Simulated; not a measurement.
# LuCu, a composed functional: a self-consistent calculation at fixed positions

Program: an electronic-structure code (development build), plane waves with its own PAW datasets. The cell is a known structure type with other elements put in, then strained and with its atoms displaced. It was generated, and needn't be a real material.

## Input

Lengths are in Å, energies in eV and positions fractional. Keys for the starting density, mixing and convergence are left out.

```yaml
crystal:
  lattice:
    - [3.331033, 0.056057, 0.049724]
    - [0.056057, 3.334345, -0.051616]
    - [0.049724, -0.051616, 3.436117]
  atoms:
    - { symbol: Lu, position: [0.506988, 0.52542, 0.490196] }
    - { symbol: Cu, position: [0.998612, 0.00186, 0.015844], spin: 1.0 }
kpoints:
  mp_grid: { grid: [3, 3, 3], shift: [0, 0, 0] }
magnetization:
  spin_polarized: true
scf:
  occupations: { method: fermi_dirac }
hamiltonian:
  pseudopotentials: { kind: paw }
  xc:
    exchange: hjs_pbesol
    correlation: pbesol
    exx: { coeff: 0.154, omega: 0.26 }
basis:
  ecutwfc: 420
```

## Result

The hybrid ran on the mesh above. Its free energy and density were then corrected to a 5×5×5 mesh, by adding the change that a PBEsol run showed between the two meshes.

- Free energy: -21225.6413 eV per cell, -10612.8206 eV per atom (its zero depends on the PAW datasets)
- Valence electrons: 44
- k-points at the start of the run: 14
- Spin: collinear
- Total spin moment of the cell: about 0.3 μB

Electrons near each atom are the smooth valence density's integral over a sphere (radii in Å: Lu 1.40, Cu 1.40). The spheres may overlap, only waves up to 11 Å⁻¹ are summed, and the values aren't ionic charges. The spin moments are the program's own, from other spheres that don't overlap.

| Atom | Electrons | Spin moment, μB |
|---|---|---|
| Lu 1 | 22.87 | 0.07 |
| Cu 2 | 18.59 | 0.06 |

Long-wave Fourier components of the smooth valence density, as the integral over the cell of the density times exp(-iG·r), in electrons:

| h k l | d, Å | Re | Im |
|---|---|---|---|
| 0 0 1 | 3.434 | -3.02 | -2.68 |
| 0 1 0 | 3.332 | -2.64 | 2.72 |
| 1 0 0 | 3.329 | -2.85 | 0.93 |
| 0 1 -1 | 2.429 | 27.5 | -2.12 |
| 1 0 1 | 2.427 | 27.8 | -0.92 |
| 1 1 0 | 2.396 | 27.3 | -3.01 |
| 1 0 -1 | 2.355 | 27.1 | -0.15 |
| 0 1 1 | 2.355 | 27.1 | -2.84 |
| 1 -1 0 | 2.315 | 26.9 | 1.92 |
| 1 1 -1 | 1.966 | -0.89 | 4.33 |
| 1 1 1 | 1.964 | -1.20 | 0.62 |
| 1 -1 1 | 1.959 | -1.10 | -3.06 |
| 1 -1 -1 | 1.883 | -1.14 | 0.65 |
| 0 0 2 | 1.717 | 20.1 | -0.69 |

This state isn't known to be the ground state. The atoms' spin moments are those before the correction to the finer mesh.
